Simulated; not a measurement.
# Si2LuBa2, PBE: a self-consistent calculation at fixed positions

Program: an electronic-structure code (development build), plane waves with its own PAW datasets. The cell is a known structure type with other elements put in, then strained and with its atoms displaced. It was generated, and needn't be a real material.

## Input

Lengths are in Å, energies in eV and positions fractional. Keys for the starting density, mixing and convergence are left out.

```yaml
crystal:
  lattice:
    - [-0.043676, 4.736991, 0.051906]
    - [4.727738, -0.043676, 0.047527]
    - [2.284359, 2.283672, -5.632092]
  atoms:
    - { symbol: Si, position: [0.372547, 0.387306, 0.257954] }
    - { symbol: Si, position: [0.62875, 0.640032, 0.73544] }
    - { symbol: Lu, position: [0.997586, 0.002305, 0.991217] }
    - { symbol: Ba, position: [0.744438, 0.251083, 0.496542] }
    - { symbol: Ba, position: [0.238339, 0.750586, 0.493077] }
kpoints:
  mp_grid: { grid: [4, 4, 3], shift: [0.0, 0.0, 0.0] }
magnetization:
  spin_polarized: false
scf:
  occupations: { method: fermi_dirac }
  lower_state_search: "off"
hamiltonian:
  pseudopotentials: { kind: paw }
  xc: pbe
basis:
  ecutwfc: 420
```

## Result

- Free energy: -27897.6646 eV per cell, -5579.5329 eV per atom (its zero depends on the PAW datasets)
- Energy extrapolated to zero smearing: -27897.6071 eV per cell
- Valence electrons: 53
- k-points at the start of the run: 26
- Spin: not polarised

Electrons near each atom are the smooth valence density's integral over a sphere (radii in Å: Si 1.40, Lu 1.40, Ba 1.40). The spheres may overlap, only waves up to 11 Å⁻¹ are summed, and the values aren't ionic charges.

| Atom | Electrons |
|---|---|
| Si 1 | 3.42 |
| Si 2 | 3.39 |
| Lu 3 | 22.65 |
| Ba 4 | 7.78 |
| Ba 5 | 7.78 |

Long-wave Fourier components of the smooth valence density, as its integral over the cell times exp(-iG·r), in electrons:

| h k l | d, Å | Re | Im |
|---|---|---|---|
| 0 0 1 | 5.680 | 7.05 | 0.73 |
| 1 0 0 | 4.406 | 17.4 | 0.34 |
| 0 1 0 | 4.396 | 17.1 | 0.00 |
| 1 0 1 | 4.337 | 16.8 | 1.35 |
| 0 1 1 | 4.332 | 17.4 | 1.04 |
| 1 -1 0 | 3.377 | 12.8 | 0.28 |
| 1 1 1 | 3.314 | 12.8 | 0.16 |
| 1 0 -1 | 2.990 | 18.7 | -0.74 |
| 0 1 -1 | 2.985 | 18.6 | -1.39 |
| 0 1 2 | 2.926 | 18.3 | 1.50 |
| 1 0 2 | 2.926 | 18.6 | 2.18 |
| 1 -1 -1 | 2.904 | 22.8 | -0.27 |
| 1 -1 1 | 2.901 | 22.8 | 1.98 |
| 1 1 0 | 2.901 | 22.9 | 0.33 |

This state isn't known to be the ground state.
